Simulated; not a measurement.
# Ca6H6Br6, r2SCAN: a self-consistent calculation at fixed positions

Program: an electronic-structure code (development build), plane waves with its own PAW datasets. The cell is a slab in vacuum. It was generated, and needn't be a real material.

## Input

Lengths are in Å, energies in eV and positions fractional. Keys for the starting density, mixing and convergence are left out.

```yaml
crystal:
  lattice:
    - [7.871356, 0.0, 0.0]
    - [-0.019391, 3.879926, 0.0]
    - [0.0, 0.0, 26.64476084]
  atoms:
    - { symbol: Ca, position: [0.132256, 0.011638, 0.32142958] }
    - { symbol: Ca, position: [0.144056, 0.999321, 0.46212367] }
    - { symbol: Ca, position: [0.145395, 0.977861, 0.60557108] }
    - { symbol: Ca, position: [0.866111, 0.469889, 0.39234365] }
    - { symbol: Ca, position: [0.877306, 0.489235, 0.53674441] }
    - { symbol: Ca, position: [0.869131, 0.489989, 0.68098794] }
    - { symbol: H, position: [0.992828, 0.000603, 0.39454773] }
    - { symbol: H, position: [0.010375, 0.970516, 0.53786495] }
    - { symbol: H, position: [0.008938, 0.964669, 0.67980835] }
    - { symbol: H, position: [0.997232, 0.497144, 0.31901206] }
    - { symbol: H, position: [0.00264, 0.483241, 0.46323353] }
    - { symbol: H, position: [0.013985, 0.490031, 0.60649028] }
    - { symbol: Br, position: [0.67575, 0.999607, 0.31965877] }
    - { symbol: Br, position: [0.683084, 0.996988, 0.46268785] }
    - { symbol: Br, position: [0.665069, 0.987044, 0.60445126] }
    - { symbol: Br, position: [0.334632, 0.515558, 0.39231661] }
    - { symbol: Br, position: [0.335002, 0.468057, 0.53181689] }
    - { symbol: Br, position: [0.334083, 0.47759, 0.67872481] }
kpoints:
  mp_grid: { grid: [3, 5, 1], shift: [0.0, 0.5, 0.0] }
magnetization:
  spin_polarized: false
scf:
  occupations: { method: fermi_dirac, width: 0.0174 }
  lower_state_search: "off"
hamiltonian:
  pseudopotentials: { kind: paw }
  xc: r2scan
efield:
  axis: 3
  dipole_correction: true
basis:
  ecutwfc: 500
```

## Result

- Free energy: -27806.1152 eV per cell, -1544.7842 eV per atom (its zero depends on the PAW datasets)
- Energy extrapolated to zero smearing: -27806.1152 eV per cell
- Valence electrons: 108
- k-points at the start of the run: 8
- Spin: not polarised

Electrons near each atom are the smooth valence density's integral over a sphere (radii in Å: Ca 1.40, H 0.66, Br 1.40). The spheres may overlap, only waves up to 11 Å⁻¹ are summed, and the values aren't ionic charges.

| Atom | Electrons |
|---|---|
| Ca 1 | 8.35 |
| Ca 2 | 8.45 |
| Ca 3 | 8.45 |
| Ca 4 | 8.46 |
| Ca 5 | 8.45 |
| Ca 6 | 8.32 |
| H 7 | 0.72 |
| H 8 | 0.73 |
| H 9 | 0.67 |
| H 10 | 0.68 |
| H 11 | 0.72 |
| H 12 | 0.72 |
| Br 13 | 6.08 |
| Br 14 | 6.12 |
| Br 15 | 6.09 |
| Br 16 | 6.11 |
| Br 17 | 6.12 |
| Br 18 | 6.08 |

Long-wave Fourier components of the smooth valence density, as the integral over the cell of the density times exp(-iG·r), in electrons:

| h k l | d, Å | Re | Im |
|---|---|---|---|
| 0 0 1 | 26.645 | -78.0 | -0.48 |
| 0 0 2 | 13.322 | 17.2 | 0.72 |
| 0 0 3 | 8.882 | 20.5 | -0.53 |
| 1 0 0 | 7.871 | 22.9 | -0.90 |
| 1 0 1 | 7.549 | -16.4 | 0.56 |
| 1 0 -1 | 7.549 | -16.8 | 1.40 |
| 1 0 2 | 6.777 | 3.40 | -0.31 |
| 1 0 -2 | 6.777 | 4.13 | -1.52 |
| 0 0 4 | 6.661 | -14.9 | -0.09 |
| 1 0 3 | 5.891 | 5.30 | 0.04 |
| 1 0 -3 | 5.891 | 3.68 | 0.70 |
| 0 0 5 | 5.329 | -6.93 | 0.69 |
| 1 0 4 | 5.085 | -4.05 | -0.11 |
| 1 0 -4 | 5.085 | -2.41 | 0.57 |

This state isn't known to be the ground state.
